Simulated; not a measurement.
# Pb2Te2, PBE: a self-consistent calculation at fixed positions

Program: an electronic-structure code (development build), plane waves with its own PAW datasets. The cell is strained, with displaced atoms. It was generated, and needn't be a real material.

## Input

Lengths are in Å, energies in eV and positions fractional. Keys for the starting density, mixing and convergence are left out.

```yaml
crystal:
  lattice:
    - [-3.19286, 0.012554, 3.20074]
    - [3.192423, 0.000659, 3.200303]
    - [-0.011895, 6.404597, 0.013212]
  atoms:
    - { symbol: Pb, position: [0.999689, 0.980088, 0.010823] }
    - { symbol: Pb, position: [0.506353, 0.487506, 0.507443] }
    - { symbol: Te, position: [0.99027, 0.999986, 0.504981] }
    - { symbol: Te, position: [0.501582, 0.494919, 0.999] }
kpoints:
  mp_grid: { grid: [4, 4, 3], shift: [0.5, 0.5, 0.0] }
magnetization:
  spin_polarized: false
scf:
  occupations: { method: methfessel_paxton, width: 0.0253 }
  lower_state_search: "off"
hamiltonian:
  pseudopotentials: { kind: paw }
  xc: pbe
basis:
  ecutwfc: 420
```

## Result

- Free energy: -37774.2795 eV per cell, -9443.5699 eV per atom (its zero depends on the PAW datasets)
- Energy extrapolated to zero smearing: -37774.2795 eV per cell
- Valence electrons: 60
- k-points at the start of the run: 24
- Spin: not polarised

Electrons near each atom are the smooth valence density's integral over a sphere (radii in Å: Pb 1.40, Te 1.40). The spheres may overlap, only waves up to 11 Å⁻¹ are summed, and the values aren't ionic charges.

| Atom | Electrons |
|---|---|
| Pb 1 | 11.91 |
| Pb 2 | 11.91 |
| Te 3 | 14.13 |
| Te 4 | 14.13 |

Long-wave Fourier components of the smooth valence density, as its integral over the cell times exp(-iG·r), in electrons:

| h k l | d, Å | Re | Im |
|---|---|---|---|
| 0 0 1 | 6.404 | -0.01 | 0.28 |
| 1 0 0 | 4.521 | -0.02 | 1.30 |
| 0 1 0 | 4.520 | -0.04 | 0.08 |
| 1 0 1 | 3.703 | -4.23 | -1.65 |
| 0 1 1 | 3.694 | -4.18 | 0.71 |
| 0 1 -1 | 3.693 | -4.40 | 2.20 |
| 1 0 -1 | 3.684 | -4.14 | -0.15 |
| 0 0 2 | 3.202 | 35.6 | -2.30 |
| 1 1 0 | 3.200 | 35.6 | 2.13 |
| 1 -1 0 | 3.193 | 35.5 | -1.70 |
| 1 1 1 | 2.868 | -0.01 | 0.45 |
| 1 -1 1 | 2.861 | -0.03 | -0.78 |
| 1 1 -1 | 2.858 | -0.07 | 0.08 |
| 1 -1 -1 | 2.853 | 0.03 | -1.14 |

This state isn't known to be the ground state.
